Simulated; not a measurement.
# Sb7, r2SCAN: a self-consistent calculation at fixed positions

Program: an electronic-structure code (development build), plane waves with its own PAW datasets. The cell is a crystal's, with a point defect. It was generated, and needn't be a real material.

## Input

Lengths are in Å, energies in eV and positions fractional. Keys for the starting density, mixing and convergence are left out.

```yaml
crystal:
  lattice:
    - [-6.217478, 0.00573, 0.011419]
    - [-0.011419, 0.00293, 6.210914]
    - [3.0973, 6.222169, 3.102677]
  atoms:
    - { symbol: Sb, position: [0.006418, 0.981552, 0.005417] }
    - { symbol: Sb, position: [0.476986, 0.500317, 0.995293] }
    - { symbol: Sb, position: [0.760467, 0.750985, 0.49021] }
    - { symbol: Sb, position: [0.231507, 0.245187, 0.505532] }
    - { symbol: Sb, position: [0.739492, 0.238334, 0.497319] }
    - { symbol: Sb, position: [0.246665, 0.759338, 0.496703] }
    - { symbol: Sb, position: [0.489863, 0.016973, 0.993432] }
kpoints:
  mp_grid: { grid: [3, 3, 3], shift: [0.5, 0.0, 0.0] }
magnetization:
  spin_polarized: false
scf:
  occupations: { method: methfessel_paxton, width: 0.2565 }
  lower_state_search: "off"
hamiltonian:
  pseudopotentials: { kind: paw }
  xc: r2scan
basis:
  ecutwfc: 500
```

## Result

- Free energy: -45491.8157 eV per cell, -6498.8308 eV per atom (its zero depends on the PAW datasets)
- Energy extrapolated to zero smearing: -45491.8134 eV per cell
- Valence electrons: 105
- k-points at the start of the run: 14
- Spin: not polarised

Electrons near each atom are the smooth valence density's integral over a sphere (radii in Å: Sb 1.40). The spheres may overlap, only waves up to 11 Å⁻¹ are summed, and the values aren't ionic charges.

| Atom | Electrons |
|---|---|
| Sb 1 | 12.91 |
| Sb 2 | 12.92 |
| Sb 3 | 12.96 |
| Sb 4 | 12.96 |
| Sb 5 | 12.99 |
| Sb 6 | 13.00 |
| Sb 7 | 12.98 |

Long-wave Fourier components of the smooth valence density, as its integral over the cell times exp(-iG·r), in electrons:

| h k l | d, Å | Re | Im |
|---|---|---|---|
| 0 0 1 | 6.224 | -12.8 | -0.35 |
| 1 0 0 | 5.566 | -10.6 | -3.06 |
| 0 1 1 | 5.559 | 11.5 | -0.16 |
| 1 0 -1 | 5.558 | -15.2 | -1.83 |
| 0 1 0 | 5.555 | 14.4 | 0.16 |
| 1 1 0 | 4.402 | 11.2 | 3.27 |
| 1 -1 -1 | 4.386 | 11.4 | -1.11 |
| 1 1 1 | 3.597 | 9.94 | 1.78 |
| 1 1 -1 | 3.591 | 9.75 | 2.92 |
| 1 -1 0 | 3.586 | 9.91 | -2.28 |
| 1 -1 -2 | 3.584 | 9.70 | -1.14 |
| 1 0 1 | 3.454 | -10.0 | -3.50 |
| 0 1 2 | 3.451 | 9.45 | -0.33 |
| 0 1 -1 | 3.449 | 6.90 | 0.35 |

This state isn't known to be the ground state.
